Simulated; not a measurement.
# P2Ge2, a composed functional with spin-orbit coupling: a self-consistent calculation at fixed positions

Program: an electronic-structure code (development build), plane waves with its own PAW datasets. The cell is strained, with displaced atoms. It was generated, and needn't be a real material.

## Input

Lengths are in Å, energies in eV and positions fractional. Keys for the starting density, mixing and convergence are left out.

```yaml
crystal:
  lattice:
    - [-1.550648, 5.446783, 2.874224]
    - [3.518961, 0.1058, 0.063669]
    - [1.762249, 1.739715, -2.595303]
  atoms:
    - { symbol: P, position: [0.223275, 0.420135, 0.371681] }
    - { symbol: P, position: [0.706577, 0.397203, 0.881751] }
    - { symbol: Ge, position: [0.003869, 0.997519, 0.995542] }
    - { symbol: Ge, position: [0.494466, 0.020041, 0.497689] }
kpoints:
  mp_grid: { grid: [2, 4, 4], shift: [0, 0, 0] }
magnetization:
  noncollinear: true
  spin_orbit: true
scf:
  occupations: { method: fermi_dirac }
hamiltonian:
  pseudopotentials: { kind: paw_fr }
  xc:
    exchange: pbe
    correlation: pbe
    exx: [{ coeff: 0.223, omega: 0.953 }, { coeff: 0.093 }]
basis:
  ecutwfc: 420
```

## Result

The hybrid ran on the mesh above. Its free energy and density were then corrected to a 3×6×6 mesh, by adding the change that a PBE run showed between the two meshes.

- Free energy: -10101.4180 eV per cell, -2525.3545 eV per atom (its zero depends on the PAW datasets)
- Valence electrons: 38
- k-points at the start of the run: 20
- Spin: spinor wavefunctions, with every site's spin moment under 0.01 μB

Electrons near each atom are the smooth valence density's integral over a sphere (radii in Å: P 1.39, Ge 1.40). The spheres may overlap, only waves up to 11 Å⁻¹ are summed, and the values aren't ionic charges.

| Atom | Electrons |
|---|---|
| P 1 | 4.74 |
| P 2 | 4.70 |
| Ge 3 | 13.04 |
| Ge 4 | 13.19 |

Long-wave Fourier components of the smooth valence density, as its integral over the cell times exp(-iG·r), in electrons:

| h k l | d, Å | Re | Im |
|---|---|---|---|
| 1 0 0 | 6.187 | -0.40 | -0.83 |
| 0 0 1 | 3.111 | 0.07 | 0.04 |
| 2 0 0 | 3.093 | 16.1 | -1.45 |
| 0 1 1 | 3.037 | 0.18 | 1.46 |
| 0 1 0 | 2.987 | 16.2 | -2.97 |
| 1 -1 0 | 2.962 | 0.06 | -1.87 |
| 1 -1 -1 | 2.897 | 15.8 | -0.66 |
| 1 0 1 | 2.879 | 16.1 | 2.23 |
| 1 0 -1 | 2.689 | 19.4 | 2.06 |
| 1 1 1 | 2.583 | 19.9 | -0.50 |
| 1 1 0 | 2.481 | 0.20 | 0.90 |
| 2 -1 0 | 2.438 | 18.7 | 0.84 |
| 2 -1 -1 | 2.344 | 0.18 | -2.17 |
| 2 0 1 | 2.293 | 0.14 | -0.90 |

This state isn't known to be the ground state.
